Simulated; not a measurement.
# K2O4Cr2H6Au2, PBEsol: a self-consistent calculation at fixed positions

Program: an electronic-structure code (development build), plane waves with its own PAW datasets. The cell is a stack of two films. It was generated, and needn't be a real material.

## Input

Lengths are in Å, energies in eV and positions fractional. Keys for the starting density, mixing and convergence are left out.

```yaml
crystal:
  lattice:
    - [3.301964, 0.046208, 0.023507]
    - [-0.808511, -3.056813, -0.032503]
    - [0.136471, 0.167475, 18.953172]
  atoms:
    - { symbol: K, position: [0.290409, 0.853028, 0.099459] }
    - { symbol: K, position: [0.630632, 0.533989, 0.343915] }
    - { symbol: O, position: [0.996022, 0.18999, 0.02396] }
    - { symbol: O, position: [0.358319, 0.763888, 0.2755] }
    - { symbol: O, position: [0.575431, 0.454202, 0.179718] }
    - { symbol: O, position: [0.022829, 0.200883, 0.428125] }
    - { symbol: Cr, position: [0.02564, 0.209683, 0.230392], spin: 3.0 }
    - { symbol: Cr, position: [0.323736, 0.885115, 0.474105], spin: -3.0 }
    - { symbol: H, position: [0.344832, 0.359573, 0.575498] }
    - { symbol: H, position: [0.415536, 0.292427, 0.798875] }
    - { symbol: H, position: [0.346573, 0.820293, 0.688213] }
    - { symbol: H, position: [0.367914, 0.78165, 0.934609] }
    - { symbol: H, position: [0.955914, 0.222608, 0.687731] }
    - { symbol: H, position: [0.94512, 0.339627, 0.910043] }
    - { symbol: Au, position: [0.865275, 0.782881, 0.565445] }
    - { symbol: Au, position: [0.842321, 0.780493, 0.813103] }
kpoints:
  mp_grid: { grid: [6, 6, 1], shift: [0.5, 0.0, 0.0] }
magnetization:
  spin_polarized: true
scf:
  occupations: { method: fermi_dirac }
hamiltonian:
  pseudopotentials: { kind: paw }
  xc: pbesol
basis:
  ecutwfc: 420
```

## Result

- Free energy: -38066.2437 eV per cell, -2379.1402 eV per atom (its zero depends on the PAW datasets)
- Energy extrapolated to zero smearing: -38066.1536 eV per cell
- Valence electrons: 114
- k-points at the start of the run: 18
- Spin: collinear
- Total spin moment of the cell: about -1.5 μB

Electrons near each atom are the smooth valence density's integral over a sphere (radii in Å: K 1.40, O 0.95, Cr 1.40, H 0.66, Au 1.40). The spheres may overlap, only waves up to 11 Å⁻¹ are summed, and the values aren't ionic charges. The spin moments are the program's own, from other spheres that don't overlap.

| Atom | Electrons | Spin moment, μB |
|---|---|---|
| K 1 | 8.14 | -0.03 |
| K 2 | 8.58 | 0.00 |
| O 3 | 5.29 | -1.03 |
| O 4 | 5.71 | -0.07 |
| O 5 | 5.59 | -0.11 |
| O 6 | 5.63 | 0.05 |
| Cr 7 | 13.38 | 2.47 |
| Cr 8 | 13.77 | -2.29 |
| H 9 | 0.56 | 0.01 |
| H 10 | 0.56 | -0.01 |
| H 11 | 0.42 | 0.04 |
| H 12 | 0.39 | -0.15 |
| H 13 | 0.42 | -0.02 |
| H 14 | 0.40 | 0.04 |
| Au 15 | 17.98 | -0.06 |
| Au 16 | 17.60 | -0.02 |

Long-wave Fourier components of the smooth valence density, as its integral over the cell times exp(-iG·r), in electrons:

| h k l | d, Å | Re | Im |
|---|---|---|---|
| 0 0 1 | 18.950 | -17.1 | -14.3 |
| 0 0 2 | 9.475 | -1.74 | 0.58 |
| 0 0 3 | 6.316 | -29.5 | 6.28 |
| 0 0 4 | 4.737 | 13.6 | -21.6 |
| 0 0 5 | 3.790 | 16.8 | -10.6 |
| 1 0 0 | 3.180 | 16.6 | 4.48 |
| 0 0 6 | 3.158 | -2.23 | 2.79 |
| 1 0 1 | 3.141 | -16.1 | 7.99 |
| 1 0 -1 | 3.132 | 17.3 | -7.97 |
| 0 1 0 | 3.045 | 10.7 | 19.3 |
| 1 0 2 | 3.023 | -2.39 | -10.8 |
| 0 1 -1 | 3.014 | 13.9 | -16.1 |
| 1 0 -2 | 3.007 | 4.59 | -6.37 |
| 0 1 1 | 2.998 | -22.5 | -7.23 |

This state isn't known to be the ground state.
